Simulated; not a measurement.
# Ge3N6TlSr4, r2SCAN: a self-consistent calculation at fixed positions

Program: an electronic-structure code (development build), plane waves with its own PAW datasets. The cell is a known structure type with other elements put in, at an estimated volume. It was generated, and needn't be a real material.

## Input

Lengths are in Å, energies in eV and positions fractional. Keys for the starting density, mixing and convergence are left out.

```yaml
crystal:
  lattice:
    - [-3.971195, 3.971195, 3.971195]
    - [3.971195, -3.971195, 3.971195]
    - [3.971195, 3.971195, -3.971195]
  atoms:
    - { symbol: Ge, position: [0.0, 0.5, 0.5] }
    - { symbol: Ge, position: [0.5, 0.0, 0.5] }
    - { symbol: Ge, position: [0.5, 0.5, 0.0] }
    - { symbol: "N", position: [0.0, 0.3179, 0.3179] }
    - { symbol: "N", position: [0.3179, 0.0, 0.3179] }
    - { symbol: "N", position: [0.0, 0.6821, 0.6821] }
    - { symbol: "N", position: [0.6821, 0.0, 0.6821] }
    - { symbol: "N", position: [0.3179, 0.3179, 0.0] }
    - { symbol: "N", position: [0.6821, 0.6821, 0.0] }
    - { symbol: Tl, position: [0.0, 0.0, 0.0] }
    - { symbol: Sr, position: [0.5, 0.5, 0.5] }
    - { symbol: Sr, position: [0.5, 0.0, 0.0] }
    - { symbol: Sr, position: [0.0, 0.0, 0.5] }
    - { symbol: Sr, position: [0.0, 0.5, 0.0] }
kpoints:
  mp_grid: { grid: [3, 3, 3], shift: [0.0, 0.0, 0.0] }
magnetization:
  spin_polarized: false
scf:
  occupations: { method: methfessel_paxton, width: 0.2497 }
  lower_state_search: "off"
hamiltonian:
  pseudopotentials: { kind: paw }
  xc: r2scan
basis:
  ecutwfc: 500
```

## Result

- Free energy: -40883.1205 eV per cell, -2920.2229 eV per atom (its zero depends on the PAW datasets)
- Energy extrapolated to zero smearing: -40883.1171 eV per cell
- Valence electrons: 125
- k-points at the start of the run: 4
- Spin: not polarised

Electrons near each atom are the smooth valence density's integral over a sphere (radii in Å: Ge 1.40, N 1.02, Tl 1.40, Sr 1.40). The spheres may overlap, only waves up to 11 Å⁻¹ are summed, and the values aren't ionic charges.

| Atom | Electrons |
|---|---|
| Ge 1 | 15.99 |
| Ge 2 | 15.99 |
| Ge 3 | 15.99 |
| N 4 | 5.40 |
| N 5 | 5.40 |
| N 6 | 5.40 |
| N 7 | 5.40 |
| N 8 | 5.40 |
| N 9 | 5.40 |
| Tl 10 | 11.45 |
| Sr 11 | 8.02 |
| Sr 12 | 8.02 |
| Sr 13 | 8.02 |
| Sr 14 | 8.02 |

Long-wave Fourier components of the smooth valence density, as its integral over the cell times exp(-iG·r), in electrons:

| h k l | d, Å | Re | Im |
|---|---|---|---|
| 0 0 1 | 5.616 | 0.06 | 0.00 |
| 0 1 0 | 5.616 | 0.06 | 0.00 |
| 0 1 -1 | 5.616 | 0.06 | 0.00 |
| 1 0 0 | 5.616 | 0.06 | 0.00 |
| 1 0 -1 | 5.616 | 0.06 | 0.00 |
| 1 -1 0 | 5.616 | 0.06 | 0.00 |
| 1 -1 -1 | 3.971 | 28.7 | 0.00 |
| 1 1 -1 | 3.971 | 28.7 | 0.00 |
| 1 -1 1 | 3.971 | 28.7 | 0.00 |
| 2 -1 0 | 3.243 | -13.6 | 0.00 |
| 2 -1 -1 | 3.243 | -13.6 | 0.00 |
| 0 1 1 | 3.243 | -13.6 | 0.00 |
| 0 1 -2 | 3.243 | -13.6 | 0.00 |
| 0 2 -1 | 3.243 | -13.6 | 0.00 |

This state isn't known to be the ground state.
